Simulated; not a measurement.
# CaF2, PBE: a self-consistent calculation at fixed positions

Program: an electronic-structure code (development build), plane waves with its own PAW datasets. The cell is a known structure type with other elements put in, at an estimated volume. It was generated, and needn't be a real material.

## Input

Lengths are in Å, energies in eV and positions fractional. Keys for the starting density, mixing and convergence are left out.

```yaml
crystal:
  lattice:
    - [0.0, 2.815849, 2.815849]
    - [2.815849, 0.0, 2.815849]
    - [2.815849, 2.815849, 0.0]
  atoms:
    - { symbol: Ca, position: [0.0, 0.0, 0.0] }
    - { symbol: F, position: [0.25, 0.25, 0.25] }
    - { symbol: F, position: [0.75, 0.75, 0.75] }
kpoints:
  mp_grid: { grid: [6, 6, 6], shift: [0.0, 0.0, 0.0] }
magnetization:
  spin_polarized: false
scf:
  occupations: { method: fermi_dirac, width: 0.0612 }
  lower_state_search: "off"
hamiltonian:
  pseudopotentials: { kind: paw }
  xc: pbe
basis:
  ecutwfc: 420
```

## Result

- Free energy: -3439.7709 eV per cell, -1146.5903 eV per atom (its zero depends on the PAW datasets)
- Energy extrapolated to zero smearing: -3439.7709 eV per cell
- Valence electrons: 24
- k-points at the start of the run: 16
- Spin: not polarised

Electrons near each atom are the smooth valence density's integral over a sphere (radii in Å: Ca 1.40, F 0.96). The spheres may overlap, only waves up to 11 Å⁻¹ are summed, and the values aren't ionic charges.

| Atom | Electrons |
|---|---|
| Ca 1 | 8.40 |
| F 2 | 6.72 |
| F 3 | 6.72 |

Long-wave Fourier components of the smooth valence density, as its integral over the cell times exp(-iG·r), in electrons:

| h k l | d, Å | Re | Im |
|---|---|---|---|
| 0 1 0 | 3.252 | 6.00 | 0.00 |
| 1 0 0 | 3.252 | 6.00 | 0.00 |
| 1 1 1 | 3.252 | 6.00 | 0.00 |
| 0 0 1 | 3.252 | 6.00 | 0.00 |
| 0 1 1 | 2.816 | -5.39 | 0.00 |
| 1 0 1 | 2.816 | -5.39 | 0.00 |
| 1 1 0 | 2.816 | -5.39 | 0.00 |
| 0 1 -1 | 1.991 | 11.5 | 0.00 |
| 1 0 -1 | 1.991 | 11.5 | 0.00 |
| 1 1 2 | 1.991 | 11.5 | 0.00 |
| 1 2 1 | 1.991 | 11.5 | 0.00 |
| 1 -1 0 | 1.991 | 11.5 | 0.00 |
| 2 1 1 | 1.991 | 11.5 | 0.00 |
| 0 1 2 | 1.698 | 2.68 | 0.00 |

This state isn't known to be the ground state.
